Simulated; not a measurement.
# Ba3In2Br2O5, a composed functional: a self-consistent calculation at fixed positions

Program: an electronic-structure code (development build), plane waves with its own PAW datasets. The cell is strained, with displaced atoms. It was generated, and needn't be a real material.

## Input

Lengths are in Å, energies in eV and positions fractional. Keys for the starting density, mixing and convergence are left out.

```yaml
crystal:
  lattice:
    - [0.049312, 4.351867, -0.008091]
    - [4.345109, 0.049312, -0.010473]
    - [2.229033, 2.225173, -13.134002]
  atoms:
    - { symbol: Ba, position: [0.502063, 0.48348, 0.00564] }
    - { symbol: Ba, position: [0.356107, 0.342079, 0.308227] }
    - { symbol: Ba, position: [0.6588, 0.655424, 0.686414] }
    - { symbol: In, position: [0.08142, 0.09288, 0.841077] }
    - { symbol: In, position: [0.892901, 0.887824, 0.162614] }
    - { symbol: Br, position: [0.204817, 0.2111, 0.584904] }
    - { symbol: Br, position: [0.813153, 0.787709, 0.416252] }
    - { symbol: O, position: [0.581347, 0.091502, 0.82229] }
    - { symbol: O, position: [0.084744, 0.598916, 0.818498] }
    - { symbol: O, position: [0.435693, 0.917056, 0.187775] }
    - { symbol: O, position: [0.890614, 0.397573, 0.178587] }
    - { symbol: O, position: [0.025685, 0.012738, 0.003704] }
kpoints:
  mp_grid: { grid: [4, 4, 2], shift: [0.0, 0.0, 0.5] }
magnetization:
  spin_polarized: false
scf:
  occupations: { method: cold, width: 0.1852 }
  lower_state_search: "off"
hamiltonian:
  pseudopotentials: { kind: paw }
  xc: { exchange: r2scan, correlation: pbesol }
basis:
  ecutwfc: 500
```

## Result

- Free energy: -37629.1877 eV per cell, -3135.7656 eV per atom (its zero depends on the PAW datasets)
- Energy extrapolated to zero smearing: -37629.1877 eV per cell
- Valence electrons: 100
- k-points at the start of the run: 16
- Spin: not polarised

Electrons near each atom are the smooth valence density's integral over a sphere (radii in Å: Ba 1.40, In 1.40, Br 1.40, O 0.95). The spheres may overlap, only waves up to 11 Å⁻¹ are summed, and the values aren't ionic charges.

| Atom | Electrons |
|---|---|
| Ba 1 | 7.29 |
| Ba 2 | 7.38 |
| Ba 3 | 7.36 |
| In 4 | 11.46 |
| In 5 | 11.65 |
| Br 6 | 6.17 |
| Br 7 | 6.16 |
| O 8 | 5.66 |
| O 9 | 5.66 |
| O 10 | 5.72 |
| O 11 | 5.69 |
| O 12 | 5.69 |

Long-wave Fourier components of the smooth valence density, as its integral over the cell times exp(-iG·r), in electrons:

| h k l | d, Å | Re | Im |
|---|---|---|---|
| 0 0 1 | 13.124 | 20.0 | -0.79 |
| 0 0 2 | 6.562 | -16.7 | -0.61 |
| 0 0 3 | 4.375 | -18.3 | 0.89 |
| 1 0 1 | 4.295 | 13.8 | 2.07 |
| 1 0 0 | 4.290 | 11.2 | 1.79 |
| 0 1 1 | 4.289 | 13.2 | -0.96 |
| 0 1 0 | 4.283 | 11.5 | -0.48 |
| 1 0 2 | 3.902 | 9.00 | -0.72 |
| 0 1 2 | 3.898 | 6.12 | -0.10 |
| 1 0 -1 | 3.890 | 1.57 | -1.30 |
| 0 1 -1 | 3.884 | 3.49 | -1.24 |
| 1 0 3 | 3.356 | -6.16 | -4.12 |
| 0 1 3 | 3.355 | -5.89 | 0.34 |
| 1 0 -2 | 3.344 | -7.76 | -2.97 |

This state isn't known to be the ground state.
